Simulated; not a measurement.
# Si4Pt4, PBE: a self-consistent calculation at fixed positions

Program: an electronic-structure code (development build), plane waves with its own PAW datasets. The cell is strained, with displaced atoms. It was generated, and needn't be a real material.

## Input

Lengths are in Å, energies in eV and positions fractional. Keys for the starting density, mixing and convergence are left out.

```yaml
crystal:
  lattice:
    - [5.795355, -0.039698, 0.111574]
    - [-0.037423, 5.60284, -0.012417]
    - [0.06765, -0.007986, 3.573202]
  atoms:
    - { symbol: Si, position: [0.505724, 0.155106, 0.20352] }
    - { symbol: Si, position: [0.390401, 0.832277, 0.711643] }
    - { symbol: Si, position: [0.073708, 0.304053, 0.791841] }
    - { symbol: Si, position: [0.929757, 0.690648, 0.259585] }
    - { symbol: Pt, position: [0.192417, 0.022065, 0.201537] }
    - { symbol: Pt, position: [0.858401, 0.997075, 0.785012] }
    - { symbol: Pt, position: [0.658647, 0.536344, 0.760999] }
    - { symbol: Pt, position: [0.329563, 0.482681, 0.250298] }
kpoints:
  mp_grid: { grid: [3, 3, 5], shift: [0.5, 0.5, 0.0] }
magnetization:
  spin_polarized: false
scf:
  occupations: { method: fermi_dirac }
  lower_state_search: "off"
hamiltonian:
  pseudopotentials: { kind: paw }
  xc: pbe
basis:
  ecutwfc: 420
```

## Result

- Free energy: -52634.8770 eV per cell, -6579.3596 eV per atom (its zero depends on the PAW datasets)
- Energy extrapolated to zero smearing: -52634.8558 eV per cell
- Valence electrons: 88
- k-points at the start of the run: 23
- Spin: not polarised

Electrons near each atom are the smooth valence density's integral over a sphere (radii in Å: Si 1.40, Pt 1.40). The spheres may overlap, only waves up to 11 Å⁻¹ are summed, and the values aren't ionic charges.

| Atom | Electrons |
|---|---|
| Si 1 | 4.97 |
| Si 2 | 3.95 |
| Si 3 | 4.27 |
| Si 4 | 3.74 |
| Pt 5 | 18.06 |
| Pt 6 | 17.47 |
| Pt 7 | 17.30 |
| Pt 8 | 17.58 |

Long-wave Fourier components of the smooth valence density, as the integral over the cell of the density times exp(-iG·r), in electrons:

| h k l | d, Å | Re | Im |
|---|---|---|---|
| 1 0 0 | 5.792 | -0.56 | -4.72 |
| 0 1 0 | 5.602 | 1.28 | 0.03 |
| 1 -1 0 | 4.054 | 30.0 | -0.71 |
| 1 1 0 | 4.000 | 17.3 | -3.03 |
| 0 0 1 | 3.571 | 7.74 | 0.20 |
| 1 0 1 | 3.093 | -33.4 | 2.08 |
| 0 1 -1 | 3.017 | 10.1 | -1.61 |
| 0 1 1 | 3.006 | -0.17 | -0.47 |
| 1 0 -1 | 2.989 | 37.1 | -3.16 |
| 2 0 0 | 2.896 | -17.7 | 3.55 |
| 0 2 0 | 2.801 | 36.8 | -4.87 |
| 1 -1 1 | 2.720 | 0.25 | 1.47 |
| 1 1 1 | 2.696 | 5.82 | 2.33 |
| 1 -1 -1 | 2.641 | 6.08 | -4.23 |

This state isn't known to be the ground state.
